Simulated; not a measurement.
# Mg2C2O6, PBE: a self-consistent calculation at fixed positions

Program: an electronic-structure code (development build), plane waves with its own PAW datasets. The cell is a slab in vacuum. It was generated, and needn't be a real material.

## Input

Lengths are in Å, energies in eV and positions fractional. Keys for the starting density, mixing and convergence are left out.

```yaml
crystal:
  lattice:
    - [4.528751, 0.0, 0.0]
    - [-2.296928, -5.013023, 0.0]
    - [0.0, 0.0, 13.188353]
  atoms:
    - { symbol: Mg, position: [0.824057, 0.081985, 0.102542] }
    - { symbol: Mg, position: [0.134802, 0.678858, 0.246089] }
    - { symbol: C, position: [0.182125, 0.75582, 0.03231] }
    - { symbol: C, position: [0.505404, 0.3642, 0.178636] }
    - { symbol: O, position: [0.491434, 0.765076, 0.033102] }
    - { symbol: O, position: [0.121565, 0.812546, 0.113109] }
    - { symbol: O, position: [0.666008, 0.921753, 0.239827] }
    - { symbol: O, position: [0.240643, 0.378961, 0.161151] }
    - { symbol: O, position: [0.644362, 0.333981, 0.10741] }
    - { symbol: O, position: [0.681136, 0.400786, 0.25151] }
kpoints:
  mp_grid: { grid: [5, 4, 1], shift: [0.0, 0.0, 0.0] }
magnetization:
  spin_polarized: false
scf:
  occupations: { method: fermi_dirac }
  lower_state_search: "off"
hamiltonian:
  pseudopotentials: { kind: paw }
  xc: pbe
basis:
  ecutwfc: 420
```

## Result

- Free energy: -7748.7474 eV per cell, -774.8747 eV per atom (its zero depends on the PAW datasets)
- Energy extrapolated to zero smearing: -7748.6350 eV per cell
- Valence electrons: 64
- k-points at the start of the run: 11
- Spin: not polarised

Electrons near each atom are the smooth valence density's integral over a sphere (radii in Å: Mg 1.40, C 1.06, O 0.95). The spheres may overlap, only waves up to 11 Å⁻¹ are summed, and the values aren't ionic charges.

| Atom | Electrons |
|---|---|
| Mg 1 | 9.71 |
| Mg 2 | 9.28 |
| C 3 | 5.17 |
| C 4 | 6.92 |
| O 5 | 5.76 |
| O 6 | 6.13 |
| O 7 | 5.46 |
| O 8 | 6.04 |
| O 9 | 6.20 |
| O 10 | 6.08 |

Long-wave Fourier components of the smooth valence density, as its integral over the cell times exp(-iG·r), in electrons:

| h k l | d, Å | Re | Im |
|---|---|---|---|
| 0 0 1 | 13.188 | 31.8 | -45.4 |
| 0 0 2 | 6.594 | -12.1 | -32.2 |
| 0 1 0 | 5.013 | -1.93 | 5.54 |
| 0 1 1 | 4.686 | 4.12 | 6.64 |
| 0 1 -1 | 4.686 | 1.86 | -1.44 |
| 0 0 3 | 4.396 | -10.9 | -2.65 |
| 1 -1 0 | 4.137 | -11.1 | 2.14 |
| 1 0 0 | 4.117 | -2.20 | 3.40 |
| 0 1 2 | 3.991 | 3.47 | 0.19 |
| 0 1 -2 | 3.991 | 12.1 | 4.14 |
| 1 -1 1 | 3.948 | -4.97 | 11.8 |
| 1 -1 -1 | 3.948 | -3.16 | -3.44 |
| 1 0 1 | 3.930 | 1.31 | 0.92 |
| 1 0 -1 | 3.930 | -4.94 | 0.79 |

This state isn't known to be the ground state.
